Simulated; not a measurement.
# ZnW, r2SCAN: a self-consistent calculation at fixed positions

Program: an electronic-structure code (development build), plane waves with its own PAW datasets. The cell is a known structure type with other elements put in, at an estimated volume. It was generated, and needn't be a real material.

## Input

Lengths are in Å, energies in eV and positions fractional. Keys for the starting density, mixing and convergence are left out.

```yaml
crystal:
  lattice:
    - [0.0, 2.30115377, 2.30115377]
    - [2.30115377, 0.0, 2.30115377]
    - [2.30115377, 2.30115377, 0.0]
  atoms:
    - { symbol: Zn, position: [0.0, 0.0, 0.0] }
    - { symbol: W, position: [0.5, 0.5, 0.5] }
kpoints:
  mp_grid: { grid: [7, 7, 7], shift: [0.0, 0.0, 0.0] }
magnetization:
  spin_polarized: false
scf:
  occupations: { method: cold, width: 0.1146 }
  lower_state_search: "off"
hamiltonian:
  pseudopotentials: { kind: paw }
  xc: r2scan
basis:
  ecutwfc: 500
```

## Result

- Free energy: -13719.0014 eV per cell, -6859.5007 eV per atom (its zero depends on the PAW datasets)
- Energy extrapolated to zero smearing: -13719.0014 eV per cell
- Valence electrons: 26
- k-points at the start of the run: 20
- Spin: not polarised

Electrons near each atom are the smooth valence density's integral over a sphere (radii in Å: Zn 1.40, W 1.40). The spheres may overlap, only waves up to 11 Å⁻¹ are summed, and the values aren't ionic charges.

| Atom | Electrons |
|---|---|
| Zn 1 | 13.16 |
| W 2 | 12.98 |

Long-wave Fourier components of the smooth valence density, as its integral over the cell times exp(-iG·r), in electrons:

| h k l | d, Å | Re | Im |
|---|---|---|---|
| 0 0 1 | 2.657 | 1.54 | 0.00 |
| 0 1 0 | 2.657 | 1.54 | 0.00 |
| 1 0 0 | 2.657 | 1.54 | 0.00 |
| 1 1 1 | 2.657 | 1.54 | 0.00 |
| 0 1 1 | 2.301 | 12.1 | 0.00 |
| 1 0 1 | 2.301 | 12.1 | 0.00 |
| 1 1 0 | 2.301 | 12.1 | 0.00 |
| 0 1 -1 | 1.627 | 7.56 | 0.00 |
| 1 0 -1 | 1.627 | 7.56 | 0.00 |
| 1 1 2 | 1.627 | 7.56 | 0.00 |
| 1 -1 0 | 1.627 | 7.56 | 0.00 |
| 1 2 1 | 1.627 | 7.56 | 0.00 |
| 2 1 1 | 1.627 | 7.56 | 0.00 |
| 0 1 2 | 1.388 | 2.94 | 0.00 |

This state isn't known to be the ground state.
